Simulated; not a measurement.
# Eu2Rb2O4, r2SCAN +U: a self-consistent calculation at fixed positions

Program: an electronic-structure code (development build), plane waves with its own PAW datasets. The cell matches entry 1534331 of the Crystallography Open Database, at 1.016 times its volume per atom.

## Input

Lengths are in Å, energies in eV and positions fractional. Keys for the starting density, mixing and convergence are left out.

```yaml
crystal:
  lattice:
    - [3.59062, 0.0, 0.0]
    - [-3.59062, 6.219152, 0.0]
    - [-1.79531, 1.036525, 6.543936]
  atoms:
    - { symbol: Eu, position: [0.5, 0.25, 0.5], spin: 7.0 }
    - { symbol: Eu, position: [0.5, 0.75, 0.5], spin: 7.0 }
    - { symbol: Rb, position: [0.0, 0.0, 0.0] }
    - { symbol: Rb, position: [0.0, 0.5, 0.0] }
    - { symbol: O, position: [0.22, 0.39, 0.66] }
    - { symbol: O, position: [0.22, 0.89, 0.66] }
    - { symbol: O, position: [0.78, 0.11, 0.34] }
    - { symbol: O, position: [0.78, 0.61, 0.34] }
kpoints:
  mp_grid: { grid: [6, 3, 3], shift: [0.5, 0.0, 0.0] }
magnetization:
  spin_polarized: true
scf:
  occupations: { method: fermi_dirac }
hamiltonian:
  pseudopotentials: { kind: paw }
  xc: r2scan
  hubbard:
    projectors: all-electron-ortho-atomic
    sites:
      - { species: Eu, l: f, u_eff: 4.34 }
      - { species: O, l: p, u_eff: 0.0 }
    v: [{ species: [Eu, O], l: [f, p], v: 1.56, r_cut: 2.787 }]
basis:
  ecutwfc: 500
```

## Result

- Free energy: -26399.7917 eV per cell, -3299.9740 eV per atom (its zero depends on the PAW datasets)
- Energy extrapolated to zero smearing: -26399.7917 eV per cell
- Valence electrons: 76
- k-points at the start of the run: 27
- Spin: collinear
- Total spin moment of the cell: about 12.0 μB

Electrons near each atom are the smooth valence density's integral over a sphere (radii in Å: Eu 1.40, Rb 1.40, O 0.95). The spheres may overlap, only waves up to 11 Å⁻¹ are summed, and the values aren't ionic charges. The spin moments are the program's own, from other spheres that don't overlap.

| Atom | Electrons | Spin moment, μB |
|---|---|---|
| Eu 1 | 14.84 | 5.96 |
| Eu 2 | 14.84 | 5.96 |
| Rb 3 | 7.49 | 0.00 |
| Rb 4 | 7.49 | 0.00 |
| O 5 | 5.69 | -0.08 |
| O 6 | 5.69 | -0.08 |
| O 7 | 5.69 | -0.08 |
| O 8 | 5.69 | -0.08 |

Long-wave Fourier components of the smooth valence density, as its integral over the cell times exp(-iG·r), in electrons:

| h k l | d, Å | Re | Im |
|---|---|---|---|
| 0 0 1 | 6.544 | -27.1 | 0.00 |
| 0 0 2 | 3.272 | 21.4 | 0.00 |
| 0 2 0 | 3.071 | -7.40 | 0.00 |
| 1 0 0 | 3.071 | -7.40 | 0.00 |
| 1 -2 -1 | 3.071 | -7.40 | 0.00 |
| 0 2 1 | 2.964 | 10.1 | 0.00 |
| 1 0 -1 | 2.964 | 10.1 | 0.00 |
| 1 -2 0 | 2.964 | 10.1 | 0.00 |
| 0 2 -1 | 2.627 | 36.1 | 0.00 |
| 1 0 1 | 2.627 | 36.1 | 0.00 |
| 1 -2 -2 | 2.627 | 36.1 | 0.00 |
| 0 2 2 | 2.438 | 2.87 | 0.00 |
| 1 0 -2 | 2.438 | 2.87 | 0.00 |
| 1 -2 1 | 2.438 | 2.87 | 0.00 |

This state isn't known to be the ground state.
